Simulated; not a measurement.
# LuBr6YCs2, PBE: a self-consistent calculation at fixed positions

Program: an electronic-structure code (development build), plane waves with its own PAW datasets. The cell is a known structure type with other elements put in, then strained and with its atoms displaced. It was generated, and needn't be a real material.

## Input

Lengths are in Å, energies in eV and positions fractional. Keys for the starting density, mixing and convergence are left out.

```yaml
crystal:
  lattice:
    - [0.003629, 5.53892, 5.462075]
    - [5.766596, -0.061342, 5.527047]
    - [5.745652, 5.582947, -0.040398]
  atoms:
    - { symbol: Lu, position: [0.500659, 0.500065, 0.48923] }
    - { symbol: Br, position: [0.761502, 0.239586, 0.252263] }
    - { symbol: Br, position: [0.238791, 0.765631, 0.245417] }
    - { symbol: Br, position: [0.253917, 0.741793, 0.752179] }
    - { symbol: Br, position: [0.766557, 0.248234, 0.760038] }
    - { symbol: Br, position: [0.248694, 0.231353, 0.762387] }
    - { symbol: Br, position: [0.758231, 0.747195, 0.249198] }
    - { symbol: "Y", position: [0.012269, 0.98831, 0.998851] }
    - { symbol: Cs, position: [0.241031, 0.251866, 0.256426] }
    - { symbol: Cs, position: [0.760116, 0.748305, 0.750063] }
kpoints:
  mp_grid: { grid: [3, 3, 3], shift: [0.5, 0.5, 0.0] }
magnetization:
  spin_polarized: false
scf:
  occupations: { method: fermi_dirac }
  lower_state_search: "off"
hamiltonian:
  pseudopotentials: { kind: paw }
  xc: pbe
basis:
  ecutwfc: 420
```

## Result

- Free energy: -46637.1945 eV per cell, -4663.7195 eV per atom (its zero depends on the PAW datasets)
- Energy extrapolated to zero smearing: -46637.1086 eV per cell
- Valence electrons: 96
- k-points at the start of the run: 14
- Spin: not polarised

Electrons near each atom are the smooth valence density's integral over a sphere (radii in Å: Lu 1.40, Br 1.40, Y 1.40, Cs 1.40). The spheres may overlap, only waves up to 11 Å⁻¹ are summed, and the values aren't ionic charges.

| Atom | Electrons |
|---|---|
| Lu 1 | 22.82 |
| Br 2 | 6.12 |
| Br 3 | 6.17 |
| Br 4 | 6.12 |
| Br 5 | 6.13 |
| Br 6 | 6.16 |
| Br 7 | 6.16 |
| Y 8 | 9.06 |
| Cs 9 | 6.68 |
| Cs 10 | 6.68 |

Long-wave Fourier components of the smooth valence density, as its integral over the cell times exp(-iG·r), in electrons:

| h k l | d, Å | Re | Im |
|---|---|---|---|
| 0 1 0 | 6.544 | -12.4 | 0.67 |
| 0 0 1 | 6.513 | -12.7 | -1.47 |
| 1 1 1 | 6.447 | -12.7 | -1.43 |
| 1 0 0 | 6.441 | -11.1 | -0.62 |
| 0 1 1 | 5.754 | 28.9 | 1.62 |
| 1 0 1 | 5.591 | 28.8 | 0.15 |
| 1 1 0 | 5.514 | 28.7 | -1.13 |
| 1 -1 0 | 4.016 | 27.3 | -1.21 |
| 1 1 2 | 4.004 | 27.2 | 2.98 |
| 1 2 1 | 3.990 | 27.1 | -0.64 |
| 1 0 -1 | 3.973 | 27.0 | -1.68 |
| 0 1 -1 | 3.964 | 27.1 | -0.76 |
| 2 1 1 | 3.889 | 26.8 | 0.84 |
| 0 2 1 | 3.460 | -11.3 | -0.31 |

This state isn't known to be the ground state.
